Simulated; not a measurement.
# S4Th4, revPBE: a self-consistent calculation at fixed positions

Program: an electronic-structure code (development build), plane waves with its own PAW datasets. The cell is strained, with displaced atoms. It was generated, and needn't be a real material.

## Input

Lengths are in Å, energies in eV and positions fractional. Keys for the starting density, mixing and convergence are left out.

```yaml
crystal:
  lattice:
    - [-2.75086, -0.007211, 2.799931]
    - [2.735937, -5.57358, 2.79943]
    - [2.779842, 5.603064, 2.814491]
  atoms:
    - { symbol: S, position: [0.993731, 0.011807, 0.986253] }
    - { symbol: S, position: [0.010315, 0.489286, 0.484054] }
    - { symbol: S, position: [0.494593, 0.002137, 0.505594] }
    - { symbol: S, position: [0.486899, 0.489535, 0.991307] }
    - { symbol: Th, position: [0.985112, 0.264032, 0.74868] }
    - { symbol: Th, position: [0.988885, 0.760096, 0.255096] }
    - { symbol: Th, position: [0.494734, 0.259429, 0.257469] }
    - { symbol: Th, position: [0.490115, 0.741962, 0.746861] }
kpoints:
  mp_grid: { grid: [5, 3, 3], shift: [0.0, 0.0, 0.0] }
magnetization:
  spin_polarized: false
scf:
  occupations: { method: fermi_dirac }
  lower_state_search: "off"
hamiltonian:
  pseudopotentials: { kind: paw }
  xc: revpbe
basis:
  ecutwfc: 420
```

## Result

- Free energy: -56618.1510 eV per cell, -7077.2689 eV per atom (its zero depends on the PAW datasets)
- Energy extrapolated to zero smearing: -56618.0639 eV per cell
- Valence electrons: 72
- k-points at the start of the run: 23
- Spin: not polarised

Electrons near each atom are the smooth valence density's integral over a sphere (radii in Å: S 1.32, Th 1.40). The spheres may overlap, only waves up to 11 Å⁻¹ are summed, and the values aren't ionic charges.

| Atom | Electrons |
|---|---|
| S 1 | 5.65 |
| S 2 | 5.79 |
| S 3 | 5.70 |
| S 4 | 5.72 |
| Th 5 | 8.77 |
| Th 6 | 8.69 |
| Th 7 | 8.76 |
| Th 8 | 8.70 |

Long-wave Fourier components of the smooth valence density, as its integral over the cell times exp(-iG·r), in electrons:

| h k l | d, Å | Re | Im |
|---|---|---|---|
| 0 0 1 | 6.457 | -1.00 | 0.40 |
| 0 1 0 | 6.411 | -1.25 | -1.10 |
| 0 1 -1 | 5.588 | -0.02 | 0.18 |
| 0 1 1 | 3.934 | -0.02 | -0.45 |
| 1 0 0 | 3.925 | -0.02 | -0.13 |
| 0 1 -2 | 3.377 | 0.33 | -0.01 |
| 1 1 0 | 3.372 | 0.64 | 0.30 |
| 1 0 1 | 3.372 | 0.16 | -0.10 |
| 0 2 -1 | 3.357 | -0.40 | -0.69 |
| 1 0 -1 | 3.336 | 0.14 | 0.45 |
| 1 -1 0 | 3.323 | 0.17 | 0.68 |
| 0 0 2 | 3.228 | -5.94 | 1.72 |
| 1 1 -1 | 3.217 | -5.83 | -0.89 |
| 1 -1 1 | 3.206 | -5.70 | -0.88 |

This state isn't known to be the ground state.
